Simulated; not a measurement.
# Ce2Hg2, PBE: a self-consistent calculation at fixed positions

Program: an electronic-structure code (development build), plane waves with its own PAW datasets. The cell matches entry 1525026 of the Crystallography Open Database, at 1.004 times its volume per atom.

## Input

Lengths are in Å, energies in eV and positions fractional. Keys for the starting density, mixing and convergence are left out.

```yaml
crystal:
  lattice:
    - [3.81332702, 3.81332702, 0.0]
    - [0.0, 3.81332702, 3.81332702]
    - [3.81332702, 0.0, 3.81332702]
  atoms:
    - { symbol: Ce, position: [0.0, 0.0, 0.0], spin: 1.0 }
    - { symbol: Ce, position: [0.5, 0.5, 0.5], spin: 1.0 }
    - { symbol: Hg, position: [0.25, 0.25, 0.25] }
    - { symbol: Hg, position: [0.75, 0.75, 0.75] }
kpoints:
  mp_grid: { grid: [4, 4, 4], shift: [0.0, 0.0, 0.0] }
magnetization:
  spin_polarized: true
scf:
  occupations: { method: fermi_dirac, width: 0.0169 }
hamiltonian:
  pseudopotentials: { kind: paw }
  xc: pbe
basis:
  ecutwfc: 420
```

## Result

- Free energy: -40779.2928 eV per cell, -10194.8232 eV per atom (its zero depends on the PAW datasets)
- Energy extrapolated to zero smearing: -40779.2868 eV per cell
- Valence electrons: 64
- k-points at the start of the run: 36 (the crystal's symmetry wasn't imposed)
- Spin: collinear
- Total spin moment of the cell: about 2.5 μB

Electrons near each atom are the smooth valence density's integral over a sphere (radii in Å: Ce 1.40, Hg 1.40). The spheres may overlap, only waves up to 11 Å⁻¹ are summed, and the values aren't ionic charges. The spin moments are the program's own, from other spheres that don't overlap.

| Atom | Electrons | Spin moment, μB |
|---|---|---|
| Ce 1 | 9.32 | 1.05 |
| Ce 2 | 9.32 | 1.05 |
| Hg 3 | 18.67 | 0.01 |
| Hg 4 | 18.67 | 0.01 |

Long-wave Fourier components of the smooth valence density, as its integral over the cell times exp(-iG·r), in electrons:

| h k l | d, Å | Re | Im |
|---|---|---|---|
| 0 1 1 | 3.813 | -16.8 | 0.00 |
| 1 0 1 | 3.813 | -16.8 | 0.00 |
| 1 1 0 | 3.813 | -16.8 | 0.00 |
| 0 1 -1 | 2.696 | 30.1 | 0.00 |
| 1 0 -1 | 2.696 | 30.1 | 0.00 |
| 1 1 2 | 2.696 | 30.1 | 0.00 |
| 1 2 1 | 2.696 | 30.1 | 0.00 |
| 1 -1 0 | 2.696 | 30.1 | 0.00 |
| 2 1 1 | 2.696 | 30.1 | 0.00 |
| 0 0 2 | 2.202 | -13.1 | 0.00 |
| 0 2 0 | 2.202 | -13.1 | 0.00 |
| 2 0 0 | 2.202 | -13.1 | 0.00 |
| 2 2 2 | 2.202 | -13.1 | 0.00 |
| 0 2 2 | 1.907 | 16.8 | 0.00 |

This state isn't known to be the ground state. An open f shell has many self-consistent states, and a run often ends in a higher one.
